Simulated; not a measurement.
# SrCl2, PBE: a self-consistent calculation at fixed positions

Program: an electronic-structure code (development build), plane waves with its own PAW datasets. The cell is a known structure type with other elements put in, at an estimated volume. It was generated, and needn't be a real material.

## Input

Lengths are in Å, energies in eV and positions fractional. Keys for the starting density, mixing and convergence are left out.

```yaml
crystal:
  lattice:
    - [0.015615, -2.036215, 3.303347]
    - [1.113816, -1.70465, -3.303347]
    - [5.646073, 1.70465, 3.303347]
  atoms:
    - { symbol: Sr, position: [0.0, 0.0, 0.0] }
    - { symbol: Cl, position: [0.75, 0.25, 0.75] }
    - { symbol: Cl, position: [0.25, 0.75, 0.25] }
kpoints:
  mp_grid: { grid: [5, 5, 3], shift: [0.5, 0.5, 0.5] }
magnetization:
  spin_polarized: false
scf:
  occupations: { method: gaussian, width: 0.0351 }
  lower_state_search: "off"
hamiltonian:
  pseudopotentials: { kind: paw }
  xc: pbe
basis:
  ecutwfc: 420
```

## Result

- Free energy: -5709.9767 eV per cell, -1903.3256 eV per atom (its zero depends on the PAW datasets)
- Energy extrapolated to zero smearing: -5709.9767 eV per cell
- Valence electrons: 24
- k-points at the start of the run: 24
- Spin: not polarised

Electrons near each atom are the smooth valence density's integral over a sphere (radii in Å: Sr 1.40, Cl 1.28). The spheres may overlap, only waves up to 11 Å⁻¹ are summed, and the values aren't ionic charges.

| Atom | Electrons |
|---|---|
| Sr 1 | 8.17 |
| Cl 2 | 6.29 |
| Cl 3 | 6.29 |

Long-wave Fourier components of the smooth valence density, as its integral over the cell times exp(-iG·r), in electrons:

| h k l | d, Å | Re | Im |
|---|---|---|---|
| 0 0 1 | 6.376 | 7.97 | 0.00 |
| 0 1 0 | 3.324 | 5.18 | 0.00 |
| 1 0 0 | 3.324 | 5.18 | 0.00 |
| 1 -1 1 | 3.303 | 5.14 | 0.00 |
| 0 0 2 | 3.188 | -2.66 | 0.00 |
| 0 1 -1 | 3.184 | -2.71 | 0.00 |
| 1 0 1 | 3.184 | -2.71 | 0.00 |
| 1 -1 0 | 3.162 | -2.68 | 0.00 |
| 1 0 -1 | 2.757 | 10.5 | 0.00 |
| 0 1 1 | 2.757 | 10.5 | 0.00 |
| 1 -1 2 | 2.747 | 10.4 | 0.00 |
| 0 1 -2 | 2.532 | 3.55 | 0.00 |
| 1 0 2 | 2.532 | 3.55 | 0.00 |
| 1 -1 -1 | 2.519 | 3.52 | 0.00 |

This state isn't known to be the ground state.
